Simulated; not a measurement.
# O4IPrBi2, PBE: a self-consistent calculation at fixed positions

Program: an electronic-structure code (development build), plane waves with its own PAW datasets. The cell matches entry 1526535 of the Crystallography Open Database, at 1.016 times its volume per atom.

## Input

Lengths are in Å, energies in eV and positions fractional. Keys for the starting density, mixing and convergence are left out.

```yaml
crystal:
  lattice:
    - [3.990084, 0.0, 0.0]
    - [0.0, 3.990084, 0.0]
    - [0.0, 0.0, 9.670097]
  atoms:
    - { symbol: O, position: [0.5, 0.0, 0.85] }
    - { symbol: O, position: [0.0, 0.5, 0.85] }
    - { symbol: O, position: [0.5, 0.0, 0.15] }
    - { symbol: O, position: [0.0, 0.5, 0.15] }
    - { symbol: I, position: [0.0, 0.0, 0.5] }
    - { symbol: Pr, position: [0.0, 0.0, 0.0] }
    - { symbol: Bi, position: [0.5, 0.5, 0.7365] }
    - { symbol: Bi, position: [0.5, 0.5, 0.2635] }
kpoints:
  mp_grid: { grid: [5, 5, 2], shift: [0.5, 0.5, 0.0] }
magnetization:
  spin_polarized: false
scf:
  occupations: { method: fermi_dirac }
  lower_state_search: "off"
hamiltonian:
  pseudopotentials: { kind: paw }
  xc: pbe
basis:
  ecutwfc: 420
```

## Result

- Free energy: -41514.6692 eV per cell, -5189.3337 eV per atom (its zero depends on the PAW datasets)
- Energy extrapolated to zero smearing: -41514.4216 eV per cell
- Valence electrons: 84
- k-points at the start of the run: 12
- Spin: not polarised

Electrons near each atom are the smooth valence density's integral over a sphere (radii in Å: O 0.95, I 1.40, Pr 1.40, Bi 1.40). The spheres may overlap, only waves up to 11 Å⁻¹ are summed, and the values aren't ionic charges.

| Atom | Electrons |
|---|---|
| O 1 | 5.66 |
| O 2 | 5.66 |
| O 3 | 5.66 |
| O 4 | 5.66 |
| I 5 | 15.12 |
| Pr 6 | 10.40 |
| Bi 7 | 12.67 |
| Bi 8 | 12.67 |

Long-wave Fourier components of the smooth valence density, as its integral over the cell times exp(-iG·r), in electrons:

| h k l | d, Å | Re | Im |
|---|---|---|---|
| 0 0 1 | 9.670 | 7.15 | 0.00 |
| 0 0 2 | 4.835 | -6.13 | 0.00 |
| 0 1 0 | 3.990 | 0.33 | 0.00 |
| 1 0 0 | 3.990 | 0.33 | 0.00 |
| 0 1 1 | 3.688 | -2.92 | 0.00 |
| 0 1 -1 | 3.688 | -2.92 | 0.00 |
| 1 0 1 | 3.688 | -2.92 | 0.00 |
| 1 0 -1 | 3.688 | -2.92 | 0.00 |
| 0 0 3 | 3.223 | -18.3 | 0.00 |
| 0 1 2 | 3.078 | 32.0 | 0.00 |
| 0 1 -2 | 3.078 | 32.0 | 0.00 |
| 1 0 2 | 3.078 | 32.0 | 0.00 |
| 1 0 -2 | 3.078 | 32.0 | 0.00 |
| 1 1 0 | 2.821 | 12.0 | 0.00 |

This state isn't known to be the ground state.
